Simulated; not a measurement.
# Si2Cu2Er2, PBE: a self-consistent calculation at fixed positions

Program: an electronic-structure code (development build), plane waves with its own PAW datasets. The cell is strained, with displaced atoms. It was generated, and needn't be a real material.

## Input

Lengths are in Å, energies in eV and positions fractional. Keys for the starting density, mixing and convergence are left out.

```yaml
crystal:
  lattice:
    - [4.125661, -0.009224, 0.004833]
    - [-2.070819, 3.566402, -0.007142]
    - [0.008544, -0.009645, 7.297078]
  atoms:
    - { symbol: Si, position: [0.325181, 0.660502, 0.741287], spin: 0.0 }
    - { symbol: Si, position: [0.650361, 0.323228, 0.261752], spin: 0.0 }
    - { symbol: Cu, position: [0.308129, 0.648865, 0.261324], spin: 1.0 }
    - { symbol: Cu, position: [0.707988, 0.36873, 0.740706], spin: -1.0 }
    - { symbol: Er, position: [0.002747, 0.012892, 0.004635], spin: 3.0 }
    - { symbol: Er, position: [0.026303, 0.004421, 0.495375], spin: -3.0 }
kpoints:
  mp_grid: { grid: [5, 5, 3], shift: [0.0, 0.0, 0.0] }
magnetization:
  spin_polarized: true
scf:
  occupations: { method: fermi_dirac, width: 0.0122 }
hamiltonian:
  pseudopotentials: { kind: paw }
  xc: pbe
basis:
  ecutwfc: 420
```

## Result

- Free energy: -38699.6167 eV per cell, -6449.9361 eV per atom (its zero depends on the PAW datasets)
- Energy extrapolated to zero smearing: -38699.6149 eV per cell
- Valence electrons: 90
- k-points at the start of the run: 38
- Spin: collinear
- Total spin moment of the cell: about -0.1 μB

Electrons near each atom are the smooth valence density's integral over a sphere (radii in Å: Si 1.40, Cu 1.40, Er 1.40). The spheres may overlap, only waves up to 11 Å⁻¹ are summed, and the values aren't ionic charges. The spin moments are the program's own, from other spheres that don't overlap.

| Atom | Electrons | Spin moment, μB |
|---|---|---|
| Si 1 | 3.58 | 0.00 |
| Si 2 | 3.55 | 0.00 |
| Cu 3 | 18.84 | 0.00 |
| Cu 4 | 18.83 | 0.00 |
| Er 5 | 19.93 | 2.64 |
| Er 6 | 19.99 | -2.68 |

Long-wave Fourier components of the smooth valence density, as its integral over the cell times exp(-iG·r), in electrons:

| h k l | d, Å | Re | Im |
|---|---|---|---|
| 0 0 1 | 7.297 | -2.78 | -1.15 |
| 0 0 2 | 3.648 | -2.34 | 0.47 |
| 1 -1 0 | 3.577 | 13.4 | -1.31 |
| 1 0 0 | 3.563 | 20.4 | -2.58 |
| 0 1 0 | 3.562 | 10.4 | -0.74 |
| 1 -1 1 | 3.216 | 24.1 | 2.08 |
| 1 -1 -1 | 3.208 | -21.7 | 3.73 |
| 0 1 -1 | 3.204 | -19.4 | 1.30 |
| 1 0 1 | 3.203 | -25.3 | 3.12 |
| 1 0 -1 | 3.201 | 27.1 | 1.59 |
| 0 1 1 | 3.197 | 21.9 | -3.27 |
| 1 -1 2 | 2.558 | 37.7 | -1.01 |
| 0 1 -2 | 2.552 | 45.6 | -2.18 |
| 1 0 2 | 2.550 | 37.5 | -3.04 |

This state isn't known to be the ground state. An open f shell has many self-consistent states, and a run often ends in a higher one.
